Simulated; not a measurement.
# SnCsCl3, r2SCAN: a self-consistent calculation at fixed positions

Program: an electronic-structure code (development build), plane waves with its own PAW datasets. The cell is strained, with displaced atoms. It was generated, and needn't be a real material.

## Input

Lengths are in Å, energies in eV and positions fractional. Keys for the starting density, mixing and convergence are left out.

```yaml
crystal:
  lattice:
    - [5.452208, -0.01269, 0.011559]
    - [-0.01269, 5.425073, -0.054928]
    - [0.011559, -0.054928, 5.459539]
  atoms:
    - { symbol: Sn, position: [0.500962, 0.495849, 0.50121] }
    - { symbol: Cs, position: [0.988546, 0.994958, 0.996706] }
    - { symbol: Cl, position: [0.501297, 0.502078, 0.991236] }
    - { symbol: Cl, position: [0.998293, 0.495297, 0.505893] }
    - { symbol: Cl, position: [0.505736, 0.995018, 0.505345] }
kpoints:
  mp_grid: { grid: [4, 4, 4], shift: [0.5, 0.5, 0.0] }
magnetization:
  spin_polarized: false
scf:
  occupations: { method: gaussian, width: 0.1208 }
  lower_state_search: "off"
hamiltonian:
  pseudopotentials: { kind: paw }
  xc: r2scan
basis:
  ecutwfc: 500
```

## Result

- Free energy: -14983.2477 eV per cell, -2996.6495 eV per atom (its zero depends on the PAW datasets)
- Energy extrapolated to zero smearing: -14983.2477 eV per cell
- Valence electrons: 44
- k-points at the start of the run: 32
- Spin: not polarised

Electrons near each atom are the smooth valence density's integral over a sphere (radii in Å: Sn 1.40, Cs 1.40, Cl 1.28). The spheres may overlap, only waves up to 11 Å⁻¹ are summed, and the values aren't ionic charges.

| Atom | Electrons |
|---|---|
| Sn 1 | 12.04 |
| Cs 2 | 6.67 |
| Cl 3 | 6.24 |
| Cl 4 | 6.23 |
| Cl 5 | 6.24 |

Long-wave Fourier components of the smooth valence density, as the integral over the cell of the density times exp(-iG·r), in electrons:

| h k l | d, Å | Re | Im |
|---|---|---|---|
| 0 0 1 | 5.459 | -11.0 | 0.93 |
| 1 0 0 | 5.452 | -11.0 | 0.83 |
| 0 1 0 | 5.424 | -11.0 | -0.02 |
| 0 1 -1 | 3.887 | 9.45 | 0.70 |
| 1 0 1 | 3.866 | 9.38 | -0.13 |
| 1 -1 0 | 3.854 | 9.39 | 0.30 |
| 1 0 -1 | 3.849 | 9.39 | 0.30 |
| 1 1 0 | 3.837 | 9.33 | 0.39 |
| 0 1 1 | 3.809 | 9.30 | 0.20 |
| 1 -1 1 | 3.174 | 6.25 | 0.16 |
| 1 1 -1 | 3.156 | 6.17 | 0.15 |
| 1 -1 -1 | 3.123 | 6.04 | 0.03 |
| 1 1 1 | 3.122 | 6.01 | 0.28 |
| 0 0 2 | 2.729 | 19.0 | -0.07 |

This state isn't known to be the ground state.
